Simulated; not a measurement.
# SiC3N3, a composed functional: a self-consistent calculation at fixed positions

Program: an electronic-structure code (development build), plane waves with its own PAW datasets. The system is an isolated atom, molecule or cluster in a periodic box.

## Input

Lengths are in Å, energies in eV and positions fractional. Keys for the starting density, mixing and convergence are left out.

```yaml
crystal:
  lattice:
    - [14.26155, 0.0, 0.0]
    - [0.0, 14.26155, 0.0]
    - [0.0, 0.0, 14.26155]
  atoms:
    - { symbol: Si, position: [0.5, 0.5, 0.5] }
    - { symbol: C, position: [0.635198739, 0.5, 0.5] }
    - { symbol: "N", position: [0.716536324, 0.5, 0.5] }
    - { symbol: C, position: [0.432400631, 0.617085542, 0.5] }
    - { symbol: "N", position: [0.391731838, 0.687525957, 0.5] }
    - { symbol: C, position: [0.432400631, 0.382914458, 0.5] }
    - { symbol: "N", position: [0.391731838, 0.312474043, 0.5] }
kpoints:
  mp_grid: { grid: [1, 1, 1], shift: [0, 0, 0] }
magnetization:
  spin_polarized: false
scf:
  occupations: { method: cold, width: 0.0617 }
hamiltonian:
  pseudopotentials: { kind: paw }
  xc:
    exchange: pbe
    correlation: pbe
    exx: [{ coeff: 0.191, omega: 0.81 }, { coeff: 0.031 }]
basis:
  ecutwfc: 420
```

## Result

- Free energy: -2533.6310 eV per cell, -361.9473 eV per atom (its zero depends on the PAW datasets)
- Valence electrons: 31
- k-points at the start of the run: 1
- Spin: not polarised

Electrons near each atom are the smooth valence density's integral over a sphere (radii in Å: Si 1.40, C 1.06, N 1.02). The spheres may overlap, only waves up to 11 Å⁻¹ are summed, and the values aren't ionic charges.

| Atom | Electrons |
|---|---|
| Si 1 | 3.57 |
| C 2 | 4.64 |
| N 3 | 5.19 |
| C 4 | 4.64 |
| N 5 | 5.18 |
| C 6 | 4.64 |
| N 7 | 5.18 |

Long-wave Fourier components of the smooth valence density, as its integral over the cell times exp(-iG·r), in electrons:

| h k l | d, Å | Re | Im |
|---|---|---|---|
| 0 0 1 | 14.262 | -30.1 | 0.00 |
| 0 1 0 | 14.262 | -21.9 | 0.00 |
| 1 0 0 | 14.262 | -21.8 | -1.72 |
| 0 1 1 | 10.084 | 21.2 | 0.00 |
| 0 1 -1 | 10.084 | 21.2 | 0.00 |
| 1 0 1 | 10.084 | 21.2 | 1.69 |
| 1 0 -1 | 10.084 | 21.2 | 1.69 |
| 1 1 0 | 10.084 | 14.7 | -3.03 |
| 1 -1 0 | 10.084 | 14.7 | -3.03 |
| 1 1 1 | 8.234 | -14.2 | 2.96 |
| 1 1 -1 | 8.234 | -14.2 | 2.96 |
| 1 -1 1 | 8.234 | -14.2 | 2.96 |
| 1 -1 -1 | 8.234 | -14.2 | 2.96 |
| 0 0 2 | 7.131 | 27.8 | 0.00 |

This state isn't known to be the ground state.
